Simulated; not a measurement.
# Hg2In4S8Se, a composed functional: a self-consistent calculation at fixed positions

Program: an electronic-structure code (development build), plane waves with its own PAW datasets. The cell is a crystal's, with a point defect. It was generated, and needn't be a real material.

## Input

Lengths are in Å, energies in eV and positions fractional. Keys for the starting density, mixing and convergence are left out.

```yaml
crystal:
  lattice:
    - [0.065587, 5.3067, 5.192731]
    - [5.508534, 0.004654, 5.253665]
    - [5.599194, 5.458294, -0.086006]
  atoms:
    - { symbol: Hg, position: [0.995142, 0.008143, 0.999519] }
    - { symbol: Hg, position: [0.248353, 0.254192, 0.24858] }
    - { symbol: In, position: [0.6302, 0.619014, 0.625061] }
    - { symbol: In, position: [0.127154, 0.633288, 0.629788] }
    - { symbol: In, position: [0.617428, 0.612227, 0.131479] }
    - { symbol: In, position: [0.624797, 0.113299, 0.638029] }
    - { symbol: S, position: [0.398395, 0.378004, 0.38972] }
    - { symbol: S, position: [0.416943, 0.858917, 0.857875] }
    - { symbol: S, position: [0.382881, 0.38946, 0.83432] }
    - { symbol: S, position: [0.859615, 0.419485, 0.859071] }
    - { symbol: S, position: [0.831455, 0.391652, 0.383578] }
    - { symbol: S, position: [0.85985, 0.864066, 0.858837] }
    - { symbol: S, position: [0.383012, 0.830407, 0.393192] }
    - { symbol: S, position: [0.868888, 0.854083, 0.415298] }
    - { symbol: Se, position: [0.418343, 0.023126, 0.53196] }
kpoints:
  mp_grid: { grid: [3, 3, 3], shift: [0.0, 0.0, 0.5] }
magnetization:
  spin_polarized: false
scf:
  occupations: { method: gaussian, width: 0.0629 }
  lower_state_search: "off"
hamiltonian:
  pseudopotentials: { kind: paw }
  xc: { exchange: r2scan, correlation: pbe }
basis:
  ecutwfc: 500
```

## Result

- Free energy: -62824.0749 eV per cell, -4188.2717 eV per atom (its zero depends on the PAW datasets)
- Energy extrapolated to zero smearing: -62824.0706 eV per cell
- Valence electrons: 156
- k-points at the start of the run: 14
- Spin: not polarised

Electrons near each atom are the smooth valence density's integral over a sphere (radii in Å: Hg 1.40, In 1.40, S 1.32, Se 1.40). The spheres may overlap, only waves up to 11 Å⁻¹ are summed, and the values aren't ionic charges.

| Atom | Electrons |
|---|---|
| Hg 1 | 18.52 |
| Hg 2 | 18.65 |
| In 3 | 11.60 |
| In 4 | 11.57 |
| In 5 | 11.56 |
| In 6 | 11.62 |
| S 7 | 5.62 |
| S 8 | 5.68 |
| S 9 | 5.47 |
| S 10 | 5.48 |
| S 11 | 5.46 |
| S 12 | 5.47 |
| S 13 | 5.58 |
| S 14 | 5.48 |
| Se 15 | 15.77 |

Long-wave Fourier components of the smooth valence density, as its integral over the cell times exp(-iG·r), in electrons:

| h k l | d, Å | Re | Im |
|---|---|---|---|
| 0 0 1 | 6.345 | -15.3 | 5.24 |
| 0 1 0 | 6.209 | 12.0 | -1.16 |
| 1 1 1 | 6.208 | 12.4 | 0.40 |
| 1 0 0 | 6.112 | -14.0 | -5.14 |
| 0 1 1 | 5.519 | -14.3 | 4.23 |
| 1 0 1 | 5.377 | 12.7 | 4.67 |
| 1 1 0 | 5.265 | -11.5 | -4.93 |
| 1 1 2 | 3.908 | 17.9 | -1.86 |
| 1 0 -1 | 3.817 | 39.4 | 8.18 |
| 0 1 -1 | 3.815 | 18.0 | -4.59 |
| 1 2 1 | 3.802 | 42.4 | -1.86 |
| 1 -1 0 | 3.798 | 20.5 | -7.18 |
| 2 1 1 | 3.711 | 20.5 | -4.82 |
| 0 1 2 | 3.345 | 34.4 | 17.7 |

This state isn't known to be the ground state.
